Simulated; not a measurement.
# C8H8, a composed functional: a self-consistent calculation at fixed positions

Program: an electronic-structure code (development build), plane waves with its own PAW datasets. The cell is strained, with displaced atoms. It was generated, and needn't be a real material. It carries a charge of +1 e.

## Input

Lengths are in Å, energies in eV and positions fractional. Keys for the starting density, mixing and convergence are left out.

```yaml
crystal:
  lattice:
    - [6.06562, -0.005223, -0.124647]
    - [-0.005223, 6.266323, -0.120152]
    - [-0.124647, -0.120152, 5.888195]
  atoms:
    - { symbol: C, position: [0.054039, 0.057417, 0.065505] }
    - { symbol: C, position: [0.437583, 0.94957, 0.553803] }
    - { symbol: C, position: [0.560956, 0.454701, 0.948044] }
    - { symbol: C, position: [0.954643, 0.557008, 0.449356] }
    - { symbol: C, position: [0.943631, 0.958089, 0.938804] }
    - { symbol: C, position: [0.55797, 0.050219, 0.44029] }
    - { symbol: C, position: [0.444237, 0.570624, 0.063625] }
    - { symbol: C, position: [0.053287, 0.445922, 0.561148] }
    - { symbol: H, position: [0.161742, 0.143696, 0.154763] }
    - { symbol: H, position: [0.342177, 0.849929, 0.651582] }
    - { symbol: H, position: [0.652438, 0.342777, 0.842364] }
    - { symbol: H, position: [0.850613, 0.64627, 0.347973] }
    - { symbol: H, position: [0.851326, 0.854525, 0.851384] }
    - { symbol: H, position: [0.658258, 0.156351, 0.341014] }
    - { symbol: H, position: [0.352547, 0.647692, 0.16029] }
    - { symbol: H, position: [0.153415, 0.348614, 0.647943] }
kpoints:
  mp_grid: { grid: [3, 3, 3], shift: [0.0, 0.5, 0.5] }
magnetization:
  spin_polarized: false
scf:
  occupations: { method: fermi_dirac }
  lower_state_search: "off"
hamiltonian:
  pseudopotentials: { kind: paw }
  xc: { exchange: { slater: 0.21, rpw86: 0.79 }, correlation: lda }
total_charge: 1
basis:
  ecutwfc: 420
```

## Result

- Free energy: -2170.2753 eV per cell, -135.6422 eV per atom (its zero depends on the PAW datasets)
- Energy extrapolated to zero smearing: -2170.1307 eV per cell
- Valence electrons: 39
- k-points at the start of the run: 14
- Spin: not polarised

Electrons near each atom are the smooth valence density's integral over a sphere (radii in Å: C 1.06, H 0.66). The spheres may overlap, only waves up to 11 Å⁻¹ are summed, and the values aren't ionic charges.

| Atom | Electrons |
|---|---|
| C 1 | 4.73 |
| C 2 | 4.46 |
| C 3 | 4.37 |
| C 4 | 4.71 |
| C 5 | 4.72 |
| C 6 | 4.41 |
| C 7 | 4.54 |
| C 8 | 4.74 |
| H 9 | 1.00 |
| H 10 | 0.87 |
| H 11 | 0.82 |
| H 12 | 0.91 |
| H 13 | 0.99 |
| H 14 | 0.80 |
| H 15 | 1.06 |
| H 16 | 0.95 |

Long-wave Fourier components of the smooth valence density, as the integral over the cell of the density times exp(-iG·r), in electrons:

| h k l | d, Å | Re | Im |
|---|---|---|---|
| 0 1 0 | 6.263 | 0.23 | 0.22 |
| 1 0 0 | 6.062 | 0.34 | -0.16 |
| 0 0 1 | 5.881 | -0.18 | -0.29 |
| 0 1 -1 | 4.374 | 0.09 | 0.20 |
| 1 -1 0 | 4.362 | -0.26 | 0.57 |
| 1 1 0 | 4.349 | 0.15 | -0.63 |
| 1 0 -1 | 4.312 | -0.04 | -0.04 |
| 0 1 1 | 4.205 | 0.36 | -0.06 |
| 1 0 1 | 4.136 | -0.36 | 0.85 |
| 1 1 -1 | 3.597 | 19.3 | -0.37 |
| 1 -1 -1 | 3.508 | 18.6 | 0.66 |
| 1 -1 1 | 3.499 | 18.9 | 0.33 |
| 1 1 1 | 3.405 | 18.4 | -0.90 |
| 0 2 0 | 3.131 | 13.9 | -1.03 |

This state isn't known to be the ground state.
